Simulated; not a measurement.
# RuFe3B2, r2SCAN with spin-orbit coupling: a self-consistent calculation at fixed positions

Program: an electronic-structure code (development build), plane waves with its own PAW datasets. The cell is a known structure type with other elements put in, then strained and with its atoms displaced. It was generated, and needn't be a real material.

## Input

Lengths are in Å, energies in eV and positions fractional. Keys for the starting density, mixing and convergence are left out.

```yaml
crystal:
  lattice:
    - [2.387433, 4.153815, -0.008297]
    - [-2.363508, 4.140003, -0.072209]
    - [0.037923, -0.027579, 2.842324]
  atoms:
    - { symbol: Ru, position: [0.02886, 0.981682, 0.000501] }
    - { symbol: Fe, position: [0.525678, 0.467897, 0.503176] }
    - { symbol: Fe, position: [0.501114, 0.040841, 0.474699] }
    - { symbol: Fe, position: [0.963196, 0.511987, 0.53088] }
    - { symbol: B, position: [0.343396, 0.328507, 0.031368] }
    - { symbol: B, position: [0.660261, 0.687219, 0.006201] }
kpoints:
  mp_grid: { grid: [4, 5, 6], shift: [0.5, 0.5, 0.0] }
magnetization:
  noncollinear: true
  spin_orbit: true
scf:
  occupations: { method: methfessel_paxton, width: 0.1208 }
hamiltonian:
  pseudopotentials: { kind: paw_fr }
  xc: r2scan
basis:
  ecutwfc: 500
```

## Result

- Free energy: -19648.0998 eV per cell, -3274.6833 eV per atom (its zero depends on the PAW datasets)
- Energy extrapolated to zero smearing: -19648.0990 eV per cell
- Valence electrons: 70
- k-points at the start of the run: 60
- Spin: spinor wavefunctions, with every site's spin moment under 0.01 μB

Electrons near each atom are the smooth valence density's integral over a sphere (radii in Å: Ru 1.40, Fe 1.40, B 1.15). The spheres may overlap, only waves up to 11 Å⁻¹ are summed, and the values aren't ionic charges.

| Atom | Electrons |
|---|---|
| Ru 1 | 15.01 |
| Fe 2 | 17.10 |
| Fe 3 | 17.29 |
| Fe 4 | 16.95 |
| B 5 | 3.73 |
| B 6 | 3.54 |

Long-wave Fourier components of the smooth valence density, as its integral over the cell times exp(-iG·r), in electrons:

| h k l | d, Å | Re | Im |
|---|---|---|---|
| 1 1 0 | 4.146 | -2.71 | 1.28 |
| 1 0 0 | 4.133 | -3.76 | 3.13 |
| 0 1 0 | 4.111 | -3.12 | -3.58 |
| 0 0 1 | 2.841 | -21.4 | 0.24 |
| 2 1 0 | 2.396 | -0.25 | -7.26 |
| 1 2 0 | 2.383 | 0.99 | 3.52 |
| 1 -1 0 | 2.375 | -0.73 | -11.1 |
| 0 1 -1 | 2.374 | 17.0 | 8.12 |
| 1 1 -1 | 2.365 | 14.6 | -1.79 |
| 1 0 1 | 2.356 | 15.6 | -1.79 |
| 1 0 -1 | 2.326 | 16.6 | -8.34 |
| 1 1 1 | 2.323 | 16.0 | -1.91 |
| 0 1 1 | 2.302 | 15.3 | 1.01 |
| 2 2 0 | 2.073 | 29.9 | -1.73 |

A later search on this cell and these settings reached a state 99 meV per atom lower, so the state above isn't the ground state.
